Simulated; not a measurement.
# PrB6, PBE: a self-consistent calculation at fixed positions

Program: an electronic-structure code (development build), plane waves with its own PAW datasets. The cell is strained, with displaced atoms. It was generated, and needn't be a real material.

## Input

Lengths are in Å, energies in eV and positions fractional. Keys for the starting density, mixing and convergence are left out.

```yaml
crystal:
  lattice:
    - [4.051545, -0.006398, 0.051987]
    - [-0.006398, 4.09859, 0.002875]
    - [0.051987, 0.002875, 4.172977]
  atoms:
    - { symbol: Pr, position: [0.015108, 0.014317, 0.979045] }
    - { symbol: B, position: [0.534405, 0.474238, 0.204467] }
    - { symbol: B, position: [0.490796, 0.508051, 0.811153] }
    - { symbol: B, position: [0.214364, 0.504537, 0.504531] }
    - { symbol: B, position: [0.802366, 0.504903, 0.488376] }
    - { symbol: B, position: [0.528396, 0.219538, 0.52407] }
    - { symbol: B, position: [0.511316, 0.810127, 0.506309] }
kpoints:
  mp_grid: { grid: [5, 5, 4], shift: [0.5, 0.0, 0.0] }
magnetization:
  spin_polarized: false
scf:
  occupations: { method: fermi_dirac }
  lower_state_search: "off"
hamiltonian:
  pseudopotentials: { kind: paw }
  xc: pbe
basis:
  ecutwfc: 420
```

## Result

- Free energy: -7872.6832 eV per cell, -1124.6690 eV per atom (its zero depends on the PAW datasets)
- Energy extrapolated to zero smearing: -7872.4891 eV per cell
- Valence electrons: 31
- k-points at the start of the run: 51
- Spin: not polarised

Electrons near each atom are the smooth valence density's integral over a sphere (radii in Å: Pr 1.40, B 1.15). The spheres may overlap, only waves up to 11 Å⁻¹ are summed, and the values aren't ionic charges.

| Atom | Electrons |
|---|---|
| Pr 1 | 10.40 |
| B 2 | 3.65 |
| B 3 | 3.62 |
| B 4 | 3.63 |
| B 5 | 3.81 |
| B 6 | 3.84 |
| B 7 | 3.53 |

Long-wave Fourier components of the smooth valence density, as its integral over the cell times exp(-iG·r), in electrons:

| h k l | d, Å | Re | Im |
|---|---|---|---|
| 0 0 1 | 4.172 | 1.15 | 1.32 |
| 0 1 0 | 4.099 | 0.98 | -0.95 |
| 1 0 0 | 4.051 | 1.01 | 0.02 |
| 1 0 1 | 2.944 | 6.96 | -0.34 |
| 0 1 1 | 2.926 | 6.34 | 0.36 |
| 0 1 -1 | 2.922 | 6.43 | -1.41 |
| 1 -1 0 | 2.886 | 6.19 | -0.38 |
| 1 1 0 | 2.877 | 6.46 | -0.81 |
| 1 0 -1 | 2.870 | 5.66 | -1.17 |
| 1 -1 1 | 2.392 | 5.13 | 0.40 |
| 1 1 1 | 2.389 | 5.10 | -0.39 |
| 1 -1 -1 | 2.355 | 5.80 | -0.52 |
| 1 1 -1 | 2.347 | 5.24 | -1.25 |
| 0 0 2 | 2.086 | 4.24 | 0.62 |

This state isn't known to be the ground state.
